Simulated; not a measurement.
# Pb4S4H4Br4, a composed functional: a self-consistent calculation at fixed positions

Program: an electronic-structure code (development build), plane waves with its own PAW datasets. The cell is a known structure type with other elements put in, at an estimated volume. It was generated, and needn't be a real material.

## Input

Lengths are in Å, energies in eV and positions fractional. Keys for the starting density, mixing and convergence are left out.

```yaml
crystal:
  lattice:
    - [7.861399, 0.0, 0.0]
    - [0.0, 4.230611, 0.0]
    - [0.0, 0.0, 10.521921]
  atoms:
    - { symbol: Pb, position: [0.8194, 0.25, 0.58142] }
    - { symbol: Pb, position: [0.6806, 0.75, 0.08142] }
    - { symbol: Pb, position: [0.3194, 0.25, 0.91858] }
    - { symbol: Pb, position: [0.1806, 0.75, 0.41858] }
    - { symbol: S, position: [0.881, 0.75, 0.473] }
    - { symbol: S, position: [0.619, 0.25, 0.973] }
    - { symbol: S, position: [0.381, 0.75, 0.027] }
    - { symbol: S, position: [0.119, 0.25, 0.527] }
    - { symbol: H, position: [0.76, 0.75, 0.41] }
    - { symbol: H, position: [0.74, 0.25, 0.91] }
    - { symbol: H, position: [0.26, 0.75, 0.09] }
    - { symbol: H, position: [0.24, 0.25, 0.59] }
    - { symbol: Br, position: [0.5471, 0.25, 0.3206] }
    - { symbol: Br, position: [0.9529, 0.75, 0.8206] }
    - { symbol: Br, position: [0.0471, 0.25, 0.1794] }
    - { symbol: Br, position: [0.4529, 0.75, 0.6794] }
kpoints:
  mp_grid: { grid: [3, 4, 2], shift: [0.0, 0.0, 0.5] }
magnetization:
  spin_polarized: false
scf:
  occupations: { method: fermi_dirac }
  lower_state_search: "off"
hamiltonian:
  pseudopotentials: { kind: paw }
  xc: { exchange: r2scan, correlation: pbe }
basis:
  ecutwfc: 500
```

## Result

- Free energy: -62533.2873 eV per cell, -3908.3305 eV per atom (its zero depends on the PAW datasets)
- Energy extrapolated to zero smearing: -62533.2873 eV per cell
- Valence electrons: 112
- k-points at the start of the run: 6
- Spin: not polarised

Electrons near each atom are the smooth valence density's integral over a sphere (radii in Å: Pb 1.40, S 1.32, H 0.66, Br 1.40). The spheres may overlap, only waves up to 11 Å⁻¹ are summed, and the values aren't ionic charges.

| Atom | Electrons |
|---|---|
| Pb 1 | 12.12 |
| Pb 2 | 12.12 |
| Pb 3 | 12.12 |
| Pb 4 | 12.12 |
| S 5 | 6.10 |
| S 6 | 6.10 |
| S 7 | 6.10 |
| S 8 | 6.10 |
| H 9 | 0.97 |
| H 10 | 0.97 |
| H 11 | 0.97 |
| H 12 | 0.97 |
| Br 13 | 6.07 |
| Br 14 | 6.07 |
| Br 15 | 6.07 |
| Br 16 | 6.07 |

Long-wave Fourier components of the smooth valence density, as its integral over the cell times exp(-iG·r), in electrons:

| h k l | d, Å | Re | Im |
|---|---|---|---|
| 1 0 1 | 6.298 | -22.1 | 0.00 |
| 1 0 -1 | 6.298 | -22.1 | 0.00 |
| 0 0 2 | 5.261 | 27.7 | 0.00 |
| 1 0 2 | 4.372 | 20.4 | 0.00 |
| 1 0 -2 | 4.372 | -20.4 | 0.00 |
| 2 0 0 | 3.931 | -11.6 | 0.00 |
| 0 1 1 | 3.925 | 6.89 | 0.00 |
| 0 1 -1 | 3.925 | -6.89 | 0.00 |
| 2 0 1 | 3.682 | -18.7 | 0.00 |
| 2 0 -1 | 3.682 | 18.7 | 0.00 |
| 1 1 1 | 3.512 | -17.9 | 0.00 |
| 1 1 -1 | 3.512 | -17.9 | 0.00 |
| 1 -1 1 | 3.512 | 17.9 | 0.00 |
| 1 -1 -1 | 3.512 | 17.9 | 0.00 |

This state isn't known to be the ground state.
